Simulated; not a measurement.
# RhV, r2SCAN: a self-consistent calculation at fixed positions

Program: an electronic-structure code (development build), plane waves with its own PAW datasets. The cell is a known structure type with other elements put in, at an estimated volume. It was generated, and needn't be a real material.

## Input

Lengths are in Å, energies in eV and positions fractional. Keys for the starting density, mixing and convergence are left out.

```yaml
crystal:
  lattice:
    - [2.877612, 0.0, 0.0]
    - [0.0, 2.877612, 0.0]
    - [0.0, 0.0, 2.877612]
  atoms:
    - { symbol: Rh, position: [0.0, 0.0, 0.0] }
    - { symbol: V, position: [0.5, 0.5, 0.5] }
kpoints:
  mp_grid: { grid: [6, 6, 6], shift: [0.0, 0.0, 0.0] }
magnetization:
  spin_polarized: false
scf:
  occupations: { method: fermi_dirac }
  lower_state_search: "off"
hamiltonian:
  pseudopotentials: { kind: paw }
  xc: r2scan
basis:
  ecutwfc: 500
```

## Result

- Free energy: -9332.3151 eV per cell, -4666.1575 eV per atom (its zero depends on the PAW datasets)
- Energy extrapolated to zero smearing: -9332.2559 eV per cell
- Valence electrons: 30
- k-points at the start of the run: 20
- Spin: not polarised

Electrons near each atom are the smooth valence density's integral over a sphere (radii in Å: Rh 1.40, V 1.40). The spheres may overlap, only waves up to 11 Å⁻¹ are summed, and the values aren't ionic charges.

| Atom | Electrons |
|---|---|
| Rh 1 | 16.92 |
| V 2 | 12.93 |

Long-wave Fourier components of the smooth valence density, as the integral over the cell of the density times exp(-iG·r), in electrons:

| h k l | d, Å | Re | Im |
|---|---|---|---|
| 0 0 1 | 2.878 | 2.25 | 0.00 |
| 0 1 0 | 2.878 | 2.25 | 0.00 |
| 1 0 0 | 2.878 | 2.25 | 0.00 |
| 0 1 1 | 2.035 | 12.6 | 0.00 |
| 0 1 -1 | 2.035 | 12.6 | 0.00 |
| 1 0 1 | 2.035 | 12.6 | 0.00 |
| 1 0 -1 | 2.035 | 12.6 | 0.00 |
| 1 1 0 | 2.035 | 12.6 | 0.00 |
| 1 -1 0 | 2.035 | 12.6 | 0.00 |
| 1 1 1 | 1.661 | 0.30 | 0.00 |
| 1 1 -1 | 1.661 | 0.30 | 0.00 |
| 1 -1 1 | 1.661 | 0.30 | 0.00 |
| 1 -1 -1 | 1.661 | 0.30 | 0.00 |
| 0 0 2 | 1.439 | 6.80 | 0.00 |

This state isn't known to be the ground state.
